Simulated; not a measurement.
# Y2Mn2O6, PBE +U: a self-consistent calculation at fixed positions

Program: an electronic-structure code (development build), plane waves with its own PAW datasets. The cell is strained, with displaced atoms. It was generated, and needn't be a real material.

## Input

Lengths are in Å, energies in eV and positions fractional. Keys for the starting density, mixing and convergence are left out.

```yaml
crystal:
  lattice:
    - [1.789786, 3.087375, 0.008496]
    - [-3.617461, 0.021869, -0.039308]
    - [0.122939, -0.040297, 11.570775]
  atoms:
    - { symbol: "Y", position: [0.000222, 0.992775, 0.998041], spin: 0.0 }
    - { symbol: "Y", position: [0.983057, 0.998093, 0.501368], spin: 0.0 }
    - { symbol: Mn, position: [0.676998, 0.312473, 0.248632], spin: 4.5 }
    - { symbol: Mn, position: [0.354735, 0.666689, 0.750718], spin: 4.5 }
    - { symbol: O, position: [0.986961, 0.975689, 0.249972], spin: 0.0 }
    - { symbol: O, position: [0.00443, 0.017105, 0.74287], spin: 0.0 }
    - { symbol: O, position: [0.647621, 0.345141, 0.081317], spin: 0.0 }
    - { symbol: O, position: [0.3387, 0.683292, 0.586169], spin: 0.0 }
    - { symbol: O, position: [0.662935, 0.331297, 0.408585], spin: 0.0 }
    - { symbol: O, position: [0.313343, 0.676999, 0.918103], spin: 0.0 }
kpoints:
  mp_grid: { grid: [6, 6, 2], shift: [0.0, 0.0, 0.5] }
magnetization:
  spin_polarized: true
scf:
  occupations: { method: fermi_dirac, width: 0.0149 }
hamiltonian:
  pseudopotentials: { kind: paw }
  xc: pbe
  hubbard:
    projectors: all-electron-ortho-atomic
    sites: [{ species: Mn, l: d, u_eff: 4.54 }]
basis:
  ecutwfc: 420
```

## Result

- Free energy: -18907.1775 eV per cell, -1890.7178 eV per atom (its zero depends on the PAW datasets)
- Energy extrapolated to zero smearing: -18907.1774 eV per cell
- Valence electrons: 88
- k-points at the start of the run: 36
- Spin: collinear
- Total spin moment of the cell: about 8.0 μB

Electrons near each atom are the smooth valence density's integral over a sphere (radii in Å: Y 1.40, Mn 1.40, O 0.95). The spheres may overlap, only waves up to 11 Å⁻¹ are summed, and the values aren't ionic charges. The spin moments are the program's own, from other spheres that don't overlap.

| Atom | Electrons | Spin moment, μB |
|---|---|---|
| Y 1 | 9.05 | 0.01 |
| Y 2 | 8.96 | 0.01 |
| Mn 3 | 14.77 | 3.36 |
| Mn 4 | 14.69 | 3.46 |
| O 5 | 5.64 | -0.08 |
| O 6 | 5.65 | -0.06 |
| O 7 | 5.76 | -0.04 |
| O 8 | 5.76 | -0.05 |
| O 9 | 5.76 | -0.04 |
| O 10 | 5.77 | -0.04 |

Long-wave Fourier components of the smooth valence density, as its integral over the cell times exp(-iG·r), in electrons:

| h k l | d, Å | Re | Im |
|---|---|---|---|
| 0 0 1 | 11.569 | 0.21 | 0.05 |
| 0 0 2 | 5.784 | -9.59 | -0.37 |
| 0 0 3 | 3.856 | 1.66 | 0.50 |
| 0 1 0 | 3.140 | 2.20 | 0.44 |
| 1 -1 0 | 3.107 | -0.08 | 1.03 |
| 1 0 0 | 3.098 | -0.28 | 1.38 |
| 0 1 -1 | 3.047 | 24.8 | 0.74 |
| 0 1 1 | 3.014 | -26.2 | -0.34 |
| 1 -1 1 | 3.012 | -25.9 | 0.64 |
| 1 0 -1 | 2.998 | -25.8 | 0.14 |
| 1 -1 -1 | 2.990 | 25.6 | -3.54 |
| 1 0 1 | 2.987 | 25.6 | -2.02 |
| 0 0 4 | 2.892 | 29.3 | 0.63 |
| 0 1 -2 | 2.785 | 5.52 | 1.34 |

This state isn't known to be the ground state.
